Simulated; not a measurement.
# Rh2Sb4, PBE: a self-consistent calculation at fixed positions

Program: an electronic-structure code (development build), plane waves with its own PAW datasets. The cell is a known structure type with other elements put in, then strained and with its atoms displaced. It was generated, and needn't be a real material.

## Input

Lengths are in Å, energies in eV and positions fractional. Keys for the starting density, mixing and convergence are left out.

```yaml
crystal:
  lattice:
    - [-3.291447, 3.308221, 2.912285]
    - [3.302414, -3.308581, 2.925157]
    - [3.272032, 3.289166, -2.912694]
  atoms:
    - { symbol: Rh, position: [0.302344, 0.288472, 0.008285] }
    - { symbol: Rh, position: [0.737872, 0.754942, 0.018745] }
    - { symbol: Sb, position: [0.67688, 0.175521, 0.813587] }
    - { symbol: Sb, position: [0.13959, 0.335816, 0.494398] }
    - { symbol: Sb, position: [0.341013, 0.799354, 0.178239] }
    - { symbol: Sb, position: [0.842979, 0.641106, 0.501784] }
kpoints:
  mp_grid: { grid: [4, 4, 4], shift: [0.5, 0.5, 0.5] }
magnetization:
  spin_polarized: false
scf:
  occupations: { method: methfessel_paxton, width: 0.0684 }
  lower_state_search: "off"
hamiltonian:
  pseudopotentials: { kind: paw }
  xc: pbe
basis:
  ecutwfc: 420
```

## Result

- Free energy: -38744.0989 eV per cell, -6457.3498 eV per atom (its zero depends on the PAW datasets)
- Energy extrapolated to zero smearing: -38744.0991 eV per cell
- Valence electrons: 94
- k-points at the start of the run: 32
- Spin: not polarised

Electrons near each atom are the smooth valence density's integral over a sphere (radii in Å: Rh 1.40, Sb 1.40). The spheres may overlap, only waves up to 11 Å⁻¹ are summed, and the values aren't ionic charges.

| Atom | Electrons |
|---|---|
| Rh 1 | 16.33 |
| Rh 2 | 16.29 |
| Sb 3 | 13.05 |
| Sb 4 | 13.08 |
| Sb 5 | 13.14 |
| Sb 6 | 13.08 |

Long-wave Fourier components of the smooth valence density, as its integral over the cell times exp(-iG·r), in electrons:

| h k l | d, Å | Re | Im |
|---|---|---|---|
| 1 -1 0 | 4.671 | 12.1 | 3.28 |
| 0 0 1 | 4.643 | 14.0 | -2.41 |
| 0 1 0 | 4.373 | -7.22 | 0.13 |
| 0 1 -1 | 4.372 | -5.86 | 0.18 |
| 1 0 0 | 4.372 | -3.11 | 2.05 |
| 1 0 -1 | 4.357 | -6.10 | -1.38 |
| 1 -1 1 | 3.299 | 11.9 | -1.07 |
| 1 -1 -1 | 3.287 | 6.56 | 4.00 |
| 1 1 -1 | 2.919 | 14.5 | 5.46 |
| 1 -2 1 | 2.639 | 26.1 | -3.49 |
| 1 -2 0 | 2.636 | -19.2 | 2.19 |
| 2 -1 0 | 2.635 | 18.6 | -0.61 |
| 2 -1 -1 | 2.629 | -28.7 | 1.43 |
| 1 0 1 | 2.628 | -28.5 | 0.53 |

This state isn't known to be the ground state.
